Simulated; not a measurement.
# ReO12K3CaAs4Cl, BLYP: a self-consistent calculation at fixed positions

Program: an electronic-structure code (development build), plane waves with its own PAW datasets. The cell is a stack of two films. It was generated, and needn't be a real material.

## Input

Lengths are in Å, energies in eV and positions fractional. Keys for the starting density, mixing and convergence are left out.

```yaml
crystal:
  lattice:
    - [5.59674, 0.009332, -0.016362]
    - [-2.790288, 4.842392, 0.002729]
    - [-0.041954, -0.016142, 14.357871]
  atoms:
    - { symbol: Re, position: [0.030632, 0.685095, 0.036636] }
    - { symbol: O, position: [0.495577, 0.662903, 0.324557] }
    - { symbol: O, position: [0.904785, 0.880999, 0.127081] }
    - { symbol: O, position: [0.850897, 0.358927, 0.135685] }
    - { symbol: O, position: [0.490941, 0.193629, 0.344535] }
    - { symbol: O, position: [0.338431, 0.864553, 0.116997] }
    - { symbol: O, position: [0.042469, 0.209499, 0.345697] }
    - { symbol: K, position: [0.315362, 0.314862, 0.127798] }
    - { symbol: K, position: [0.005528, 0.656365, 0.333125] }
    - { symbol: Ca, position: [0.697477, 0.042053, 0.235114] }
    - { symbol: As, position: [0.790678, 0.667597, 0.531459] }
    - { symbol: As, position: [0.14623, 0.377941, 0.541665] }
    - { symbol: As, position: [0.798133, 0.659437, 0.75582] }
    - { symbol: As, position: [0.130742, 0.358728, 0.755026] }
    - { symbol: K, position: [0.484496, 0.017588, 0.915163] }
    - { symbol: Cl, position: [0.417809, 0.01603, 0.635452] }
    - { symbol: O, position: [0.986077, 0.559524, 0.475286] }
    - { symbol: O, position: [0.440381, 0.505653, 0.482939] }
    - { symbol: O, position: [0.990213, 0.029958, 0.470664] }
    - { symbol: O, position: [0.946438, 0.520876, 0.813598] }
    - { symbol: O, position: [0.987617, 0.036477, 0.802076] }
    - { symbol: O, position: [0.476661, 0.542128, 0.813032] }
kpoints:
  mp_grid: { grid: [4, 4, 2], shift: [0.5, 0.5, 0.0] }
magnetization:
  spin_polarized: false
scf:
  occupations: { method: fermi_dirac }
  lower_state_search: "off"
hamiltonian:
  pseudopotentials: { kind: paw }
  xc: blyp
basis:
  ecutwfc: 420
```

## Result

- Free energy: -44713.6435 eV per cell, -2032.4383 eV per atom (its zero depends on the PAW datasets)
- Energy extrapolated to zero smearing: -44713.3355 eV per cell
- Valence electrons: 191
- k-points at the start of the run: 16
- Spin: not polarised

Electrons near each atom are the smooth valence density's integral over a sphere (radii in Å: Re 1.40, O 0.95, K 1.40, Ca 1.40, As 1.40, Cl 1.28). The spheres may overlap, only waves up to 11 Å⁻¹ are summed, and the values aren't ionic charges.

| Atom | Electrons |
|---|---|
| Re 1 | 13.60 |
| O 2 | 5.32 |
| O 3 | 5.53 |
| O 4 | 5.53 |
| O 5 | 5.28 |
| O 6 | 5.59 |
| O 7 | 5.29 |
| K 8 | 7.93 |
| K 9 | 8.05 |
| Ca 10 | 8.77 |
| As 11 | 14.94 |
| As 12 | 14.89 |
| As 13 | 15.43 |
| As 14 | 14.96 |
| K 15 | 7.85 |
| Cl 16 | 6.16 |
| O 17 | 5.86 |
| O 18 | 5.84 |
| O 19 | 5.55 |
| O 20 | 5.92 |
| O 21 | 5.80 |
| O 22 | 5.78 |

Long-wave Fourier components of the smooth valence density, as its integral over the cell times exp(-iG·r), in electrons:

| h k l | d, Å | Re | Im |
|---|---|---|---|
| 0 0 1 | 14.358 | -15.9 | 4.61 |
| 0 0 2 | 7.179 | -5.19 | -3.36 |
| 1 0 0 | 4.854 | 34.1 | 1.21 |
| 0 1 0 | 4.847 | -26.6 | 9.70 |
| 1 -1 0 | 4.840 | 9.74 | -2.31 |
| 0 0 3 | 4.786 | -33.2 | -30.1 |
| 1 0 -1 | 4.607 | -6.52 | -10.5 |
| 0 1 -1 | 4.596 | 19.7 | 24.4 |
| 1 -1 -1 | 4.592 | -20.4 | -25.8 |
| 1 0 1 | 4.590 | -4.14 | 6.28 |
| 0 1 1 | 4.589 | 15.8 | -12.2 |
| 1 -1 1 | 4.581 | -21.9 | 2.02 |
| 1 0 -2 | 4.033 | 10.7 | -5.62 |
| 0 1 -2 | 4.021 | -6.75 | 13.4 |

This state isn't known to be the ground state.
